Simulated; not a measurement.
# O2LiCr, r2SCAN +U: a self-consistent calculation at fixed positions

Program: an electronic-structure code (development build), plane waves with its own PAW datasets. The cell is strained, with displaced atoms. It was generated, and needn't be a real material.

## Input

Lengths are in Å, energies in eV and positions fractional. Keys for the starting density, mixing and convergence are left out.

```yaml
crystal:
  lattice:
    - [2.902321, 0.026285, -0.040717]
    - [-1.428397, 2.517272, 0.069448]
    - [-0.082692, -1.592949, 4.748395]
  atoms:
    - { symbol: O, position: [0.180348, 0.44974, 0.743413] }
    - { symbol: O, position: [0.812506, 0.514449, 0.223482] }
    - { symbol: Li, position: [0.024553, 0.995622, 0.961893] }
    - { symbol: Cr, position: [0.471479, 0.99125, 0.515311], spin: -2.0 }
kpoints:
  mp_grid: { grid: [7, 7, 4], shift: [0.0, 0.5, 0.5] }
magnetization:
  spin_polarized: true
scf:
  occupations: { method: fermi_dirac }
  lower_state_search: "off"
hamiltonian:
  pseudopotentials: { kind: paw }
  xc: r2scan
  hubbard:
    projectors: all-electron-ortho-atomic
    sites: [{ species: Cr, l: d, u_eff: 3.72 }]
basis:
  ecutwfc: 500
```

## Result

- Free energy: -4726.2660 eV per cell, -1181.5665 eV per atom (its zero depends on the PAW datasets)
- Valence electrons: 29
- Spin: collinear
- Total spin moment of the cell: about -3.0 μB

Electrons near each atom are the smooth valence density's integral over a sphere (radii in Å: O 0.95, Li 1.40, Cr 1.40). The spheres may overlap, only waves up to 11 Å⁻¹ are summed, and the values aren't ionic charges. The spin moments are the program's own, from other spheres that don't overlap.

| Atom | Electrons | Spin moment, μB |
|---|---|---|
| O 1 | 5.83 | 0.01 |
| O 2 | 5.69 | 0.05 |
| Li 3 | 4.03 | 0.00 |
| Cr 4 | 13.70 | -2.48 |

Eigenvalues of the Hubbard occupation matrices (spin up; spin down):

- Cr 4 3d: 0.07 0.09 0.09 0.19 0.24; 0.31 0.34 0.99 0.99 0.99

Long-wave Fourier components of the smooth valence density, as the integral over the cell of the density times exp(-iG·r), in electrons:

| h k l | d, Å | Re | Im |
|---|---|---|---|
| 0 0 1 | 4.777 | -8.44 | 1.66 |
| 1 0 0 | 2.496 | -3.09 | -1.68 |
| 1 -1 0 | 2.478 | -7.98 | -1.12 |
| 0 1 -1 | 2.474 | -8.39 | -1.56 |
| 0 1 0 | 2.415 | 2.16 | -0.37 |
| 1 0 -1 | 2.396 | 2.38 | 2.04 |
| 0 0 2 | 2.389 | 1.86 | -2.30 |
| 1 -1 1 | 2.326 | 2.07 | 0.21 |
| 1 -1 -1 | 2.092 | 14.3 | -0.28 |
| 1 0 1 | 2.065 | 14.2 | 1.45 |
| 0 1 -2 | 2.029 | 13.7 | 0.47 |
| 0 1 1 | 1.934 | -4.14 | 0.80 |
| 1 0 -2 | 1.905 | -7.57 | -2.62 |
| 1 -1 2 | 1.843 | -4.17 | 0.85 |

This state isn't known to be the ground state.
